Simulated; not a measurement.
# Sn2H2Ca2, a composed functional: a self-consistent calculation at fixed positions

Program: an electronic-structure code (development build), plane waves with its own PAW datasets. The cell is a known structure type with other elements put in, then strained and with its atoms displaced. It was generated, and needn't be a real material.

## Input

Lengths are in Å, energies in eV and positions fractional. Keys for the starting density, mixing and convergence are left out.

```yaml
crystal:
  lattice:
    - [4.323377, 0.002351, -0.001031]
    - [0.002351, 4.319444, 0.000525]
    - [-0.001724, 0.000879, 7.229525]
  atoms:
    - { symbol: Sn, position: [0.291701, 0.280063, 0.719552] }
    - { symbol: Sn, position: [0.716429, 0.749852, 0.244312] }
    - { symbol: H, position: [0.735863, 0.229102, 0.50756] }
    - { symbol: H, position: [0.268901, 0.731113, 0.510593] }
    - { symbol: Ca, position: [0.250659, 0.250516, 0.189337] }
    - { symbol: Ca, position: [0.752467, 0.751456, 0.832558] }
kpoints:
  mp_grid: { grid: [4, 4, 3], shift: [0.0, 0.0, 0.5] }
magnetization:
  spin_polarized: false
scf:
  occupations: { method: cold, width: 0.1765 }
  lower_state_search: "off"
hamiltonian:
  pseudopotentials: { kind: paw }
  xc: { exchange: r2scan, correlation: pbe }
basis:
  ecutwfc: 500
```

## Result

- Free energy: -15750.3017 eV per cell, -2625.0503 eV per atom (its zero depends on the PAW datasets)
- Energy extrapolated to zero smearing: -15750.3020 eV per cell
- Valence electrons: 50
- k-points at the start of the run: 26
- Spin: not polarised

Electrons near each atom are the smooth valence density's integral over a sphere (radii in Å: Sn 1.40, H 0.66, Ca 1.40). The spheres may overlap, only waves up to 11 Å⁻¹ are summed, and the values aren't ionic charges.

| Atom | Electrons |
|---|---|
| Sn 1 | 12.17 |
| Sn 2 | 12.25 |
| H 3 | 0.49 |
| H 4 | 0.49 |
| Ca 5 | 8.43 |
| Ca 6 | 8.43 |

Long-wave Fourier components of the smooth valence density, as its integral over the cell times exp(-iG·r), in electrons:

| h k l | d, Å | Re | Im |
|---|---|---|---|
| 0 0 1 | 7.229 | 3.79 | -0.71 |
| 1 0 0 | 4.323 | -5.04 | 0.16 |
| 0 1 0 | 4.319 | -1.93 | 0.22 |
| 1 0 -1 | 3.711 | -6.27 | 3.22 |
| 1 0 1 | 3.710 | 7.37 | 2.57 |
| 0 1 1 | 3.708 | 7.49 | 1.25 |
| 0 1 -1 | 3.708 | -6.81 | 4.62 |
| 0 0 2 | 3.615 | -24.5 | -3.34 |
| 1 1 0 | 3.057 | -25.3 | 2.22 |
| 1 -1 0 | 3.054 | 26.1 | 1.29 |
| 1 1 -1 | 2.816 | 0.15 | -1.85 |
| 1 1 1 | 2.816 | -9.78 | 0.36 |
| 1 -1 -1 | 2.814 | 2.53 | 0.31 |
| 1 -1 1 | 2.813 | 6.84 | -0.36 |

This state isn't known to be the ground state.
